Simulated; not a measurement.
# Cu2Cr4Pd8, r2SCAN: a self-consistent calculation at fixed positions

Program: an electronic-structure code (development build), plane waves with its own PAW datasets. The cell is a known structure type with other elements put in, at an estimated volume. It was generated, and needn't be a real material.

## Input

Lengths are in Å, energies in eV and positions fractional. Keys for the starting density, mixing and convergence are left out.

```yaml
crystal:
  lattice:
    - [0.0, 4.62234, 4.62234]
    - [4.62234, 0.0, 4.62234]
    - [4.62234, 4.62234, 0.0]
  atoms:
    - { symbol: Cu, position: [0.0, 0.0, 0.0] }
    - { symbol: Cu, position: [0.25, 0.25, 0.25] }
    - { symbol: Cr, position: [0.625, 0.625, 0.625] }
    - { symbol: Cr, position: [0.125, 0.625, 0.625] }
    - { symbol: Cr, position: [0.625, 0.625, 0.125] }
    - { symbol: Cr, position: [0.625, 0.125, 0.625] }
    - { symbol: Pd, position: [0.3863, 0.3863, 0.3863] }
    - { symbol: Pd, position: [0.4089, 0.8637, 0.8637] }
    - { symbol: Pd, position: [0.3863, 0.3863, 0.8411] }
    - { symbol: Pd, position: [0.8637, 0.4089, 0.8637] }
    - { symbol: Pd, position: [0.8411, 0.3863, 0.3863] }
    - { symbol: Pd, position: [0.8637, 0.8637, 0.8637] }
    - { symbol: Pd, position: [0.3863, 0.8411, 0.3863] }
    - { symbol: Pd, position: [0.8637, 0.8637, 0.4089] }
kpoints:
  mp_grid: { grid: [4, 4, 4], shift: [0.0, 0.0, 0.0] }
magnetization:
  spin_polarized: false
scf:
  occupations: { method: gaussian, width: 0.0269 }
  lower_state_search: "off"
hamiltonian:
  pseudopotentials: { kind: paw }
  xc: r2scan
basis:
  ecutwfc: 500
```

## Result

- Free energy: -82658.2577 eV per cell, -5904.1613 eV per atom (its zero depends on the PAW datasets)
- Energy extrapolated to zero smearing: -82658.2556 eV per cell
- Valence electrons: 238
- k-points at the start of the run: 8
- Spin: not polarised

Electrons near each atom are the smooth valence density's integral over a sphere (radii in Å: Cu 1.40, Cr 1.40, Pd 1.40). The spheres may overlap, only waves up to 11 Å⁻¹ are summed, and the values aren't ionic charges.

| Atom | Electrons |
|---|---|
| Cu 1 | 19.56 |
| Cu 2 | 19.56 |
| Cr 3 | 14.99 |
| Cr 4 | 14.99 |
| Cr 5 | 14.99 |
| Cr 6 | 14.99 |
| Pd 7 | 17.95 |
| Pd 8 | 17.95 |
| Pd 9 | 17.95 |
| Pd 10 | 17.95 |
| Pd 11 | 17.95 |
| Pd 12 | 17.95 |
| Pd 13 | 17.95 |
| Pd 14 | 17.95 |

Long-wave Fourier components of the smooth valence density, as its integral over the cell times exp(-iG·r), in electrons:

| h k l | d, Å | Re | Im |
|---|---|---|---|
| 0 0 1 | 5.337 | -9.20 | 9.20 |
| 0 1 0 | 5.337 | -9.20 | 9.20 |
| 1 0 0 | 5.337 | -9.20 | 9.20 |
| 1 1 1 | 5.337 | -9.20 | -9.20 |
| 0 1 -1 | 3.268 | 32.2 | 0.00 |
| 1 0 -1 | 3.268 | 32.2 | 0.00 |
| 1 1 2 | 3.268 | 32.2 | 0.00 |
| 1 -1 0 | 3.268 | 32.2 | 0.00 |
| 1 2 1 | 3.268 | 32.2 | 0.00 |
| 2 1 1 | 3.268 | 32.2 | 0.00 |
| 0 1 2 | 2.787 | 24.4 | 24.4 |
| 0 2 1 | 2.787 | 24.4 | 24.4 |
| 1 0 2 | 2.787 | 24.4 | 24.4 |
| 1 1 -1 | 2.787 | 24.4 | -24.4 |

This state isn't known to be the ground state.
